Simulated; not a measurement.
# CuBC4N5BiCa3, r2SCAN +U: a self-consistent calculation at fixed positions

Program: an electronic-structure code (development build), plane waves with its own PAW datasets. The cell is a stack of two films. It was generated, and needn't be a real material.

## Input

Lengths are in Å, energies in eV and positions fractional. Keys for the starting density, mixing and convergence are left out.

```yaml
crystal:
  lattice:
    - [5.410556, 0.010156, 0.036235]
    - [0.010156, 5.18094, 0.062169]
    - [0.077268, 0.13257, 10.903414]
  atoms:
    - { symbol: Cu, position: [0.303473, 0.31497, 0.319146] }
    - { symbol: B, position: [0.802527, 0.807251, 0.046565] }
    - { symbol: C, position: [0.972758, 0.64626, 0.139504] }
    - { symbol: C, position: [0.632493, 0.979887, 0.137857] }
    - { symbol: C, position: [0.969966, 0.984245, 0.501967] }
    - { symbol: C, position: [0.635334, 0.644604, 0.499764] }
    - { symbol: "N", position: [0.092518, 0.524749, 0.201384] }
    - { symbol: "N", position: [0.511763, 0.101291, 0.206006] }
    - { symbol: "N", position: [0.090949, 0.109168, 0.434378] }
    - { symbol: "N", position: [0.513334, 0.52035, 0.436864] }
    - { symbol: "N", position: [0.654414, 0.621715, 0.654032] }
    - { symbol: Bi, position: [0.152508, 0.119142, 0.851986] }
    - { symbol: Ca, position: [0.153766, 0.619086, 0.65896] }
    - { symbol: Ca, position: [0.661358, 0.121632, 0.656744] }
    - { symbol: Ca, position: [0.653069, 0.614135, 0.857022] }
kpoints:
  mp_grid: { grid: [4, 4, 2], shift: [0.5, 0.0, 0.0] }
magnetization:
  spin_polarized: true
scf:
  occupations: { method: fermi_dirac }
hamiltonian:
  pseudopotentials: { kind: paw }
  xc: r2scan
  hubbard:
    projectors: all-electron-ortho-atomic
    sites: [{ species: Cu, l: d, u_eff: 1.55 }]
basis:
  ecutwfc: 500
```

## Result

- Free energy: -27592.3943 eV per cell, -1839.4930 eV per atom (its zero depends on the PAW datasets)
- Energy extrapolated to zero smearing: -27592.3761 eV per cell
- Valence electrons: 108
- k-points at the start of the run: 16
- Spin: collinear, with every site's spin moment under 0.01 μB

Electrons near each atom are the smooth valence density's integral over a sphere (radii in Å: Cu 1.40, B 1.15, C 1.06, N 1.02, Bi 1.40, Ca 1.40). The spheres may overlap, only waves up to 11 Å⁻¹ are summed, and the values aren't ionic charges.

| Atom | Electrons |
|---|---|
| Cu 1 | 18.80 |
| B 2 | 3.02 |
| C 3 | 4.88 |
| C 4 | 4.64 |
| C 5 | 4.60 |
| C 6 | 4.60 |
| N 7 | 5.42 |
| N 8 | 5.29 |
| N 9 | 5.31 |
| N 10 | 5.33 |
| N 11 | 4.77 |
| Bi 12 | 12.89 |
| Ca 13 | 8.35 |
| Ca 14 | 8.42 |
| Ca 15 | 8.53 |

Eigenvalues of the Hubbard occupation matrices (spin up; spin down):

- Cu 1 3d: 0.94 0.96 0.97 0.98 0.98; 0.94 0.96 0.97 0.98 0.98

Long-wave Fourier components of the smooth valence density, as its integral over the cell times exp(-iG·r), in electrons:

| h k l | d, Å | Re | Im |
|---|---|---|---|
| 0 0 1 | 10.900 | -12.6 | 1.75 |
| 0 0 2 | 5.450 | -18.5 | 7.57 |
| 1 0 0 | 5.410 | -3.87 | -11.6 |
| 0 1 0 | 5.180 | -5.56 | -11.8 |
| 1 0 1 | 4.873 | -9.26 | 9.97 |
| 1 0 -1 | 4.820 | 20.5 | -0.59 |
| 0 1 1 | 4.723 | -7.23 | 11.5 |
| 0 1 -1 | 4.635 | 20.8 | 0.16 |
| 1 0 2 | 3.866 | 25.7 | 12.0 |
| 1 0 -2 | 3.813 | -16.3 | 15.5 |
| 0 1 2 | 3.801 | 25.5 | 11.5 |
| 1 1 0 | 3.748 | -16.3 | 6.93 |
| 1 -1 0 | 3.735 | 28.4 | 0.17 |
| 0 1 -2 | 3.710 | -13.9 | 14.3 |

This state isn't known to be the ground state.
